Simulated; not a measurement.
# Hg2Bi2S3Y, r2SCAN: a self-consistent calculation at fixed positions

Program: an electronic-structure code (development build), plane waves with its own PAW datasets. The cell is a crystal's, with a point defect. It was generated, and needn't be a real material.

## Input

Lengths are in Å, energies in eV and positions fractional. Keys for the starting density, mixing and convergence are left out.

```yaml
crystal:
  lattice:
    - [6.142625, 3.525416, -0.049957]
    - [-2.081736, 3.584643, 0.004235]
    - [1.999407, 1.156036, 7.31436]
  atoms:
    - { symbol: Hg, position: [0.012504, 0.469584, 0.500461] }
    - { symbol: Hg, position: [0.443361, 0.072476, 0.520018] }
    - { symbol: Bi, position: [0.025736, 0.012775, 0.992587] }
    - { symbol: Bi, position: [0.477424, 0.496262, 0.9787] }
    - { symbol: S, position: [0.235707, 0.596829, 0.808368] }
    - { symbol: "Y", position: [0.725015, 0.925337, 0.796349] }
    - { symbol: S, position: [0.259655, 0.94854, 0.218952] }
    - { symbol: S, position: [0.819786, 0.424891, 0.192014] }
kpoints:
  mp_grid: { grid: [3, 4, 3], shift: [0.0, 0.5, 0.0] }
magnetization:
  spin_polarized: false
scf:
  occupations: { method: fermi_dirac }
  lower_state_search: "off"
hamiltonian:
  pseudopotentials: { kind: paw }
  xc: r2scan
basis:
  ecutwfc: 500
```

## Result

- Free energy: -59052.9094 eV per cell, -7381.6137 eV per atom (its zero depends on the PAW datasets)
- Energy extrapolated to zero smearing: -59052.8363 eV per cell
- Valence electrons: 99
- k-points at the start of the run: 18
- Spin: not polarised

Electrons near each atom are the smooth valence density's integral over a sphere (radii in Å: Hg 1.40, Bi 1.40, S 1.32, Y 1.40). The spheres may overlap, only waves up to 11 Å⁻¹ are summed, and the values aren't ionic charges.

| Atom | Electrons |
|---|---|
| Hg 1 | 18.51 |
| Hg 2 | 18.50 |
| Bi 3 | 12.91 |
| Bi 4 | 13.07 |
| S 5 | 5.44 |
| Y 6 | 8.99 |
| S 7 | 5.17 |
| S 8 | 5.24 |

Long-wave Fourier components of the smooth valence density, as its integral over the cell times exp(-iG·r), in electrons:

| h k l | d, Å | Re | Im |
|---|---|---|---|
| 0 0 1 | 7.330 | -2.85 | 8.45 |
| 1 0 0 | 6.769 | 1.84 | -8.12 |
| 1 0 1 | 5.916 | -3.86 | -0.56 |
| 1 0 -1 | 4.373 | 1.89 | 9.52 |
| 0 1 0 | 4.145 | 1.80 | -5.95 |
| 1 0 2 | 3.713 | -0.11 | -10.4 |
| 0 0 2 | 3.665 | 33.3 | 1.97 |
| 0 1 1 | 3.611 | -2.57 | 12.3 |
| 0 1 -1 | 3.605 | 5.47 | 6.08 |
| 1 -1 0 | 3.544 | -9.33 | -2.96 |
| 1 1 0 | 3.526 | -11.1 | 0.36 |
| 2 0 1 | 3.488 | -7.57 | -7.44 |
| 1 -1 1 | 3.400 | 27.7 | 11.5 |
| 1 1 1 | 3.390 | 30.9 | -2.77 |

This state isn't known to be the ground state.
